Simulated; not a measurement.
# YKS2, a composed functional: a self-consistent calculation at fixed positions

Program: an electronic-structure code (development build), plane waves with its own PAW datasets. The cell is a slab in vacuum. It was generated, and needn't be a real material.

## Input

Lengths are in Å, energies in eV and positions fractional. Keys for the starting density, mixing and convergence are left out.

```yaml
crystal:
  lattice:
    - [3.96106, 0.0, 0.0]
    - [2.20788, -7.416649, 0.0]
    - [0.0, 0.0, 19.7629535]
  atoms:
    - { symbol: "Y", position: [0.958397, 0.575497, 0.56990234] }
    - { symbol: K, position: [0.129018, 0.028785, 0.46849534] }
    - { symbol: S, position: [0.504739, 0.376119, 0.51535415] }
    - { symbol: S, position: [0.782325, 0.758806, 0.43009766] }
kpoints:
  mp_grid: { grid: [5, 3, 1], shift: [0.5, 0.5, 0.0] }
magnetization:
  spin_polarized: false
scf:
  occupations: { method: gaussian, width: 0.0338 }
  lower_state_search: "off"
hamiltonian:
  pseudopotentials: { kind: paw }
  xc:
    exchange: { pbe: { weight: 1.0, kappa: 0.792, mu: 0.2422 } }
    correlation: pbesol
efield:
  axis: 3
  dipole_correction: true
  amplitude: -0.213
basis:
  ecutwfc: 420
```

## Result

- Free energy: -7235.7812 eV per cell, -1808.9453 eV per atom (its zero depends on the PAW datasets)
- Energy extrapolated to zero smearing: -7235.7776 eV per cell
- Valence electrons: 32
- k-points at the start of the run: 8
- Spin: not polarised

Electrons near each atom are the smooth valence density's integral over a sphere (radii in Å: Y 1.40, K 1.40, S 1.32). The spheres may overlap, only waves up to 11 Å⁻¹ are summed, and the values aren't ionic charges.

| Atom | Electrons |
|---|---|
| Y 1 | 8.77 |
| K 2 | 7.86 |
| S 3 | 5.25 |
| S 4 | 5.03 |

Long-wave Fourier components of the smooth valence density, as its integral over the cell times exp(-iG·r), in electrons:

| h k l | d, Å | Re | Im |
|---|---|---|---|
| 0 0 1 | 19.763 | -29.6 | 0.81 |
| 0 0 2 | 9.882 | 23.2 | -1.10 |
| 0 1 0 | 7.417 | -4.11 | 4.44 |
| 0 1 1 | 6.944 | 4.07 | -8.82 |
| 0 1 -1 | 6.944 | 2.69 | 1.87 |
| 0 0 3 | 6.588 | -15.0 | 0.78 |
| 0 1 2 | 5.932 | -2.70 | 10.5 |
| 0 1 -2 | 5.932 | -0.29 | -8.46 |
| 0 0 4 | 4.941 | 7.06 | -0.05 |
| 0 1 3 | 4.925 | 0.55 | -9.72 |
| 0 1 -3 | 4.925 | -2.21 | 13.7 |
| 0 1 4 | 4.112 | 1.70 | 7.42 |
| 0 1 -4 | 4.112 | 4.06 | -16.4 |
| 0 0 5 | 3.953 | -0.84 | -0.93 |

This state isn't known to be the ground state.
